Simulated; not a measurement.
# IrSc3C4, PBE: a self-consistent calculation at fixed positions

Program: an electronic-structure code (development build), plane waves with its own PAW datasets. The cell is a known structure type with other elements put in, then strained and with its atoms displaced. It was generated, and needn't be a real material.

## Input

Lengths are in Å, energies in eV and positions fractional. Keys for the starting density, mixing and convergence are left out.

```yaml
crystal:
  lattice:
    - [-0.007905, 4.331796, 0.007528]
    - [3.383138, -0.006134, -0.008127]
    - [1.701977, 2.152509, -5.945163]
  atoms:
    - { symbol: Ir, position: [0.971724, 0.453735, 0.009594] }
    - { symbol: Sc, position: [0.484256, 0.985299, 0.010402] }
    - { symbol: Sc, position: [0.799217, 0.799722, 0.369656] }
    - { symbol: Sc, position: [0.182848, 0.171995, 0.625351] }
    - { symbol: C, position: [0.446602, 0.617853, 0.762841] }
    - { symbol: C, position: [0.784681, 0.623181, 0.771967] }
    - { symbol: C, position: [0.541501, 0.363332, 0.26631] }
    - { symbol: C, position: [0.20121, 0.331159, 0.26265] }
kpoints:
  mp_grid: { grid: [5, 6, 3], shift: [0.0, 0.0, 0.0] }
magnetization:
  spin_polarized: false
scf:
  occupations: { method: fermi_dirac }
  lower_state_search: "off"
hamiltonian:
  pseudopotentials: { kind: paw }
  xc: pbe
basis:
  ecutwfc: 420
```

## Result

- Free energy: -19349.4955 eV per cell, -2418.6869 eV per atom (its zero depends on the PAW datasets)
- Energy extrapolated to zero smearing: -19349.4589 eV per cell
- Valence electrons: 66
- k-points at the start of the run: 46
- Spin: not polarised

Electrons near each atom are the smooth valence density's integral over a sphere (radii in Å: Ir 1.40, Sc 1.40, C 1.06). The spheres may overlap, only waves up to 11 Å⁻¹ are summed, and the values aren't ionic charges.

| Atom | Electrons |
|---|---|
| Ir 1 | 16.80 |
| Sc 2 | 10.22 |
| Sc 3 | 10.06 |
| Sc 4 | 10.00 |
| C 5 | 4.14 |
| C 6 | 4.26 |
| C 7 | 4.27 |
| C 8 | 4.16 |

Long-wave Fourier components of the smooth valence density, as its integral over the cell times exp(-iG·r), in electrons:

| h k l | d, Å | Re | Im |
|---|---|---|---|
| 0 0 1 | 5.945 | 11.1 | -1.72 |
| 1 0 0 | 4.075 | 6.01 | 1.61 |
| 1 0 1 | 4.066 | 7.41 | 1.95 |
| 0 1 1 | 3.258 | -6.09 | -1.73 |
| 0 1 0 | 3.250 | -4.72 | -2.64 |
| 0 0 2 | 2.972 | 6.52 | -0.15 |
| 1 0 -1 | 2.929 | -5.14 | 1.36 |
| 1 0 2 | 2.919 | -5.47 | -0.64 |
| 1 -1 0 | 2.671 | 1.50 | 0.27 |
| 1 1 1 | 2.662 | 1.01 | -2.25 |
| 0 1 2 | 2.579 | -7.78 | -3.43 |
| 0 1 -1 | 2.567 | -6.68 | -1.56 |
| 1 -1 -1 | 2.442 | -20.2 | 0.63 |
| 1 -1 1 | 2.431 | -20.2 | 1.49 |

This state isn't known to be the ground state.
